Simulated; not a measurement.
# Mn3RhN, r2SCANh: a self-consistent calculation at fixed positions

Program: an electronic-structure code (development build), plane waves with its own PAW datasets. The cell is a known structure type with other elements put in, then strained and with its atoms displaced. It was generated, and needn't be a real material.

## Input

Lengths are in Å, energies in eV and positions fractional. Keys for the starting density, mixing and convergence are left out.

```yaml
crystal:
  lattice:
    - [3.982487, 0.00209, -0.001732]
    - [0.00209, 3.98893, -0.000258]
    - [-0.001732, -0.000258, 3.988901]
  atoms:
    - { symbol: Mn, position: [0.039766, 0.482691, 0.521365] }
    - { symbol: Mn, position: [0.543112, 0.9989, 0.505844] }
    - { symbol: Mn, position: [0.49354, 0.500443, 0.971467] }
    - { symbol: Rh, position: [0.005404, 0.977433, 0.984356] }
    - { symbol: "N", position: [0.512086, 0.5152, 0.466473] }
kpoints:
  mp_grid: { grid: [3, 3, 3], shift: [0, 0, 0] }
magnetization:
  spin_polarized: false
scf:
  occupations: { method: fermi_dirac }
hamiltonian:
  pseudopotentials: { kind: paw }
  xc: r2scanh
basis:
  ecutwfc: 500
```

## Result

The hybrid ran on the mesh above. Its free energy and density were then corrected to a 5×5×5 mesh, by adding the change that an r2SCAN run showed between the two meshes.

- Free energy: -18503.9809 eV per cell, -3700.7962 eV per atom (its zero depends on the PAW datasets)
- Valence electrons: 67
- k-points at the start of the run: 14
- Spin: not polarised

Electrons near each atom are the smooth valence density's integral over a sphere (radii in Å: Mn 1.40, Rh 1.40, N 1.02). The spheres may overlap, only waves up to 11 Å⁻¹ are summed, and the values aren't ionic charges.

| Atom | Electrons |
|---|---|
| Mn 1 | 14.77 |
| Mn 2 | 14.72 |
| Mn 3 | 14.74 |
| Rh 4 | 16.15 |
| N 5 | 5.07 |

Long-wave Fourier components of the smooth valence density, as the integral over the cell of the density times exp(-iG·r), in electrons:

| h k l | d, Å | Re | Im |
|---|---|---|---|
| 0 1 0 | 3.989 | -2.94 | 1.03 |
| 0 0 1 | 3.989 | -2.95 | 4.69 |
| 1 0 0 | 3.982 | -2.82 | -0.40 |
| 0 1 -1 | 2.821 | 2.98 | 3.26 |
| 0 1 1 | 2.820 | 3.11 | 1.06 |
| 1 1 0 | 2.820 | 3.59 | 4.98 |
| 1 0 -1 | 2.820 | 2.92 | -2.00 |
| 1 0 1 | 2.817 | 3.73 | -0.35 |
| 1 -1 0 | 2.817 | 4.12 | 5.03 |
| 1 1 -1 | 2.303 | 30.9 | -2.15 |
| 1 1 1 | 2.302 | 29.9 | -1.46 |
| 1 -1 -1 | 2.301 | 30.2 | -6.79 |
| 1 -1 1 | 2.300 | 29.4 | -6.01 |
| 0 2 0 | 1.994 | 30.5 | 3.12 |

This state isn't known to be the ground state. Spin polarisation was switched off, and a magnetic state may lie much lower.
